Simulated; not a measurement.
# F6Hf, r2SCAN: a self-consistent calculation at fixed positions

Program: an electronic-structure code (development build), plane waves with its own PAW datasets. The system is an isolated atom, molecule or cluster in a periodic box.

## Input

Lengths are in Å, energies in eV and positions fractional. Keys for the starting density, mixing and convergence are left out.

```yaml
crystal:
  lattice:
    - [12.081865, 0.0, 0.0]
    - [0.0, 11.557352, 0.0]
    - [0.0, 0.0, 10.738739]
  atoms:
    - { symbol: F, position: [0.450065769, 0.364975018, 0.59501883] }
    - { symbol: F, position: [0.650869722, 0.502449001, 0.565477276] }
    - { symbol: F, position: [0.560736333, 0.381247657, 0.392797041] }
    - { symbol: F, position: [0.436602646, 0.617091763, 0.607202959] }
    - { symbol: F, position: [0.349130278, 0.494058706, 0.437208332] }
    - { symbol: Hf, position: [0.498614457, 0.498174609, 0.498941597] }
    - { symbol: F, position: [0.547100362, 0.635024982, 0.407217343] }
kpoints:
  mp_grid: { grid: [1, 1, 1], shift: [0.0, 0.0, 0.0] }
magnetization:
  spin_polarized: true
scf:
  occupations: { method: fermi_dirac }
hamiltonian:
  pseudopotentials: { kind: paw }
  xc: r2scan
total_charge: 1
basis:
  ecutwfc: 500
```

## Result

- Free energy: -20579.5103 eV per cell, -2939.9300 eV per atom (its zero depends on the PAW datasets)
- Energy extrapolated to zero smearing: -20579.4921 eV per cell
- Valence electrons: 67
- k-points at the start of the run: 1
- Spin: collinear
- Total spin moment of the cell: about 3.0 μB

Electrons near each atom are the smooth valence density's integral over a sphere (radii in Å: F 0.96, Hf 1.40). The spheres may overlap, only waves up to 11 Å⁻¹ are summed, and the values aren't ionic charges. The spin moments are the program's own, from other spheres that don't overlap.

| Atom | Electrons | Spin moment, μB |
|---|---|---|
| F 1 | 6.54 | 0.50 |
| F 2 | 6.51 | 0.54 |
| F 3 | 6.58 | 0.44 |
| F 4 | 6.54 | 0.49 |
| F 5 | 6.56 | 0.46 |
| Hf 6 | 24.95 | -0.03 |
| F 7 | 6.54 | 0.49 |

Long-wave Fourier components of the smooth valence density, as its integral over the cell times exp(-iG·r), in electrons:

| h k l | d, Å | Re | Im |
|---|---|---|---|
| 1 0 0 | 12.082 | -58.2 | -0.45 |
| 0 1 0 | 11.557 | -57.2 | -0.49 |
| 0 0 1 | 10.739 | -58.9 | 0.00 |
| 1 1 0 | 8.352 | 49.4 | 0.80 |
| 1 -1 0 | 8.352 | 49.1 | -0.03 |
| 1 0 1 | 8.027 | 52.4 | 0.50 |
| 1 0 -1 | 8.027 | 50.0 | 0.33 |
| 0 1 1 | 7.867 | 50.8 | 0.40 |
| 0 1 -1 | 7.867 | 51.2 | 0.42 |
| 1 1 1 | 6.593 | -43.5 | -0.77 |
| 1 1 -1 | 6.593 | -44.3 | -0.67 |
| 1 -1 1 | 6.593 | -43.6 | -0.09 |
| 1 -1 -1 | 6.593 | -44.5 | 0.05 |
| 2 0 0 | 6.041 | 38.4 | 0.75 |

This state isn't known to be the ground state.
